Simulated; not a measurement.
# O8Se4, PBE: a self-consistent calculation at fixed positions

Program: an electronic-structure code (development build), plane waves with its own PAW datasets. The cell is a known structure type with other elements put in, then strained and with its atoms displaced. It was generated, and needn't be a real material.

## Input

Lengths are in Å, energies in eV and positions fractional. Keys for the starting density, mixing and convergence are left out.

```yaml
crystal:
  lattice:
    - [2.944346, 4.286227, -0.041418]
    - [2.881383, -4.24418, 0.093192]
    - [-0.060824, 0.105609, -6.808043]
  atoms:
    - { symbol: O, position: [0.729955, 0.783732, 0.743436] }
    - { symbol: O, position: [0.286552, 0.215227, 0.254533] }
    - { symbol: O, position: [0.774388, 0.730542, 0.260036] }
    - { symbol: O, position: [0.217006, 0.283758, 0.75262] }
    - { symbol: O, position: [0.241428, 0.759403, 0.975986] }
    - { symbol: O, position: [0.771502, 0.247195, 0.476632] }
    - { symbol: O, position: [0.76526, 0.249354, 0.01709] }
    - { symbol: O, position: [0.244287, 0.751509, 0.528243] }
    - { symbol: Se, position: [0.357907, 0.645878, 0.745178] }
    - { symbol: Se, position: [0.648389, 0.367179, 0.237572] }
    - { symbol: Se, position: [0.016978, 0.997969, 0.024647] }
    - { symbol: Se, position: [0.988403, 0.995434, 0.507031] }
kpoints:
  mp_grid: { grid: [4, 4, 3], shift: [0.0, 0.5, 0.5] }
magnetization:
  spin_polarized: false
scf:
  occupations: { method: cold, width: 0.0456 }
  lower_state_search: "off"
hamiltonian:
  pseudopotentials: { kind: paw }
  xc: pbe
basis:
  ecutwfc: 420
```

## Result

- Free energy: -26397.2575 eV per cell, -2199.7715 eV per atom (its zero depends on the PAW datasets)
- Energy extrapolated to zero smearing: -26397.2577 eV per cell
- Valence electrons: 112
- k-points at the start of the run: 24
- Spin: not polarised

Electrons near each atom are the smooth valence density's integral over a sphere (radii in Å: O 0.95, Se 1.40). The spheres may overlap, only waves up to 11 Å⁻¹ are summed, and the values aren't ionic charges.

| Atom | Electrons |
|---|---|
| O 1 | 5.61 |
| O 2 | 5.66 |
| O 3 | 5.69 |
| O 4 | 5.65 |
| O 5 | 5.63 |
| O 6 | 5.54 |
| O 7 | 5.61 |
| O 8 | 5.62 |
| Se 9 | 16.51 |
| Se 10 | 16.40 |
| Se 11 | 14.79 |
| Se 12 | 14.80 |

Long-wave Fourier components of the smooth valence density, as its integral over the cell times exp(-iG·r), in electrons:

| h k l | d, Å | Re | Im |
|---|---|---|---|
| 0 0 1 | 6.805 | -0.11 | -1.08 |
| 1 0 0 | 4.843 | 12.0 | -0.02 |
| 0 1 0 | 4.776 | 10.5 | 1.25 |
| 1 -1 0 | 4.263 | 18.2 | -0.39 |
| 0 1 -1 | 3.971 | 21.1 | -0.60 |
| 1 0 1 | 3.951 | 21.3 | -2.56 |
| 1 0 -1 | 3.941 | -22.3 | -0.52 |
| 0 1 1 | 3.851 | -21.6 | -2.68 |
| 1 -1 1 | 3.665 | -30.7 | -5.75 |
| 1 -1 -1 | 3.563 | 28.6 | -1.42 |
| 0 0 2 | 3.402 | -0.94 | -6.13 |
| 1 1 0 | 2.912 | 41.3 | -1.43 |
| 0 1 -2 | 2.815 | 32.8 | 2.22 |
| 1 0 2 | 2.788 | 33.6 | -2.89 |

This state isn't known to be the ground state.
